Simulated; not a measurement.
# K2O4Cr2, r2SCAN: a self-consistent calculation at fixed positions

Program: an electronic-structure code (development build), plane waves with its own PAW datasets. The cell matches entry 1534559 of the Crystallography Open Database, at 0.986 times its volume per atom.

## Input

Lengths are in Å, energies in eV and positions fractional. Keys for the starting density, mixing and convergence are left out.

```yaml
crystal:
  lattice:
    - [1.51487863, 0.87461917, 5.93569638]
    - [-3.02975725, 1.74923835, 11.87139276]
    - [0.0, -1.74923835, 5.93569638]
  atoms:
    - { symbol: K, position: [0.0, 0.0, 0.0] }
    - { symbol: K, position: [0.0, 0.5, 0.0] }
    - { symbol: O, position: [0.2241, 0.11205, 0.2241] }
    - { symbol: O, position: [0.2241, 0.61205, 0.2241] }
    - { symbol: O, position: [0.7759, 0.38795, 0.7759] }
    - { symbol: O, position: [0.7759, 0.88795, 0.7759] }
    - { symbol: Cr, position: [0.5, 0.25, 0.5], spin: 3.0 }
    - { symbol: Cr, position: [0.5, 0.75, 0.5], spin: -3.0 }
kpoints:
  mp_grid: { grid: [7, 4, 7], shift: [0.5, 0.5, 0.5] }
magnetization:
  spin_polarized: true
scf:
  occupations: { method: fermi_dirac, width: 0.0319 }
hamiltonian:
  pseudopotentials: { kind: paw }
  xc: r2scan
basis:
  ecutwfc: 500
```

## Result

- Free energy: -12131.4931 eV per cell, -1516.4366 eV per atom (its zero depends on the PAW datasets)
- Energy extrapolated to zero smearing: -12131.4931 eV per cell
- Valence electrons: 70
- k-points at the start of the run: 56
- Spin: collinear
- Total spin moment of the cell: about 0.0 μB

Electrons near each atom are the smooth valence density's integral over a sphere (radii in Å: K 1.40, O 0.95, Cr 1.40). The spheres may overlap, only waves up to 11 Å⁻¹ are summed, and the values aren't ionic charges. The spin moments are the program's own, from other spheres that don't overlap.

| Atom | Electrons | Spin moment, μB |
|---|---|---|
| K 1 | 8.00 | 0.00 |
| K 2 | 8.00 | 0.00 |
| O 3 | 5.76 | 0.01 |
| O 4 | 5.76 | -0.01 |
| O 5 | 5.76 | 0.01 |
| O 6 | 5.76 | -0.01 |
| Cr 7 | 13.86 | 2.43 |
| Cr 8 | 13.86 | -2.43 |

Long-wave Fourier components of the smooth valence density, as its integral over the cell times exp(-iG·r), in electrons:

| h k l | d, Å | Re | Im |
|---|---|---|---|
| 1 2 1 | 5.936 | -20.3 | 0.00 |
| 2 4 2 | 2.968 | 18.0 | 0.00 |
| 1 0 0 | 2.596 | -5.44 | 0.00 |
| 0 0 1 | 2.596 | -5.44 | 0.00 |
| 0 2 0 | 2.596 | -5.45 | 0.00 |
| 0 2 1 | 2.517 | 9.72 | 0.00 |
| 1 2 0 | 2.517 | 9.72 | 0.00 |
| 1 0 1 | 2.517 | 9.72 | 0.00 |
| 2 2 1 | 2.260 | 33.7 | 0.00 |
| 1 2 2 | 2.260 | 33.7 | 0.00 |
| 1 4 1 | 2.260 | 33.7 | 0.00 |
| 1 4 2 | 2.112 | 1.87 | 0.00 |
| 2 4 1 | 2.112 | 1.87 | 0.00 |
| 2 2 2 | 2.112 | 1.86 | 0.00 |

This state isn't known to be the ground state.
